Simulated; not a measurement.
# CoO3La, revPBE0: a self-consistent calculation at fixed positions

Program: an electronic-structure code (development build), plane waves with its own PAW datasets. The cell is a known structure type with other elements put in, at an estimated volume. It was generated, and needn't be a real material.

## Input

Lengths are in Å, energies in eV and positions fractional. Keys for the starting density, mixing and convergence are left out.

```yaml
crystal:
  lattice:
    - [3.871678, 0.0, 0.0]
    - [0.0, 3.871678, 0.0]
    - [0.0, 0.0, 3.871678]
  atoms:
    - { symbol: Co, position: [0.5, 0.5, 0.5], spin: 3.0 }
    - { symbol: O, position: [0.5, 0.5, 0.0] }
    - { symbol: O, position: [0.0, 0.5, 0.5] }
    - { symbol: O, position: [0.5, 0.0, 0.5] }
    - { symbol: La, position: [0.0, 0.0, 0.0] }
kpoints:
  mp_grid: { grid: [5, 5, 5], shift: [0, 0, 0] }
magnetization:
  spin_polarized: true
scf:
  occupations: { method: fermi_dirac }
hamiltonian:
  pseudopotentials: { kind: paw }
  xc: revpbe0
basis:
  ecutwfc: 420
```

## Result

- Free energy: -13094.5094 eV per cell, -2618.9019 eV per atom (its zero depends on the PAW datasets)
- Energy extrapolated to zero smearing: -13094.5094 eV per cell
- Valence electrons: 46
- k-points at the start of the run: 10
- Spin: collinear, with every site's spin moment under 0.01 μB

Electrons near each atom are the smooth valence density's integral over a sphere (radii in Å: Co 1.39, O 0.95, La 1.40). The spheres may overlap, only waves up to 11 Å⁻¹ are summed, and the values aren't ionic charges.

| Atom | Electrons |
|---|---|
| Co 1 | 17.55 |
| O 2 | 5.74 |
| O 3 | 5.74 |
| O 4 | 5.74 |
| La 5 | 7.95 |

Long-wave Fourier components of the smooth valence density, as its integral over the cell times exp(-iG·r), in electrons:

| h k l | d, Å | Re | Im |
|---|---|---|---|
| 0 0 1 | 3.872 | -13.2 | 0.00 |
| 0 1 0 | 3.872 | -13.2 | 0.00 |
| 1 0 0 | 3.872 | -13.2 | 0.00 |
| 0 1 1 | 2.738 | 10.9 | 0.00 |
| 0 1 -1 | 2.738 | 10.9 | 0.00 |
| 1 0 1 | 2.738 | 10.9 | 0.00 |
| 1 0 -1 | 2.738 | 10.9 | 0.00 |
| 1 1 0 | 2.738 | 10.9 | 0.00 |
| 1 -1 0 | 2.738 | 10.9 | 0.00 |
| 1 1 1 | 2.235 | 2.20 | 0.00 |
| 1 1 -1 | 2.235 | 2.20 | 0.00 |
| 1 -1 1 | 2.235 | 2.20 | 0.00 |
| 1 -1 -1 | 2.235 | 2.20 | 0.00 |
| 0 0 2 | 1.936 | 19.1 | 0.00 |

This state isn't known to be the ground state. A hybrid can settle in a wrong state on a partly filled d or f shell, so these values are doubtful.
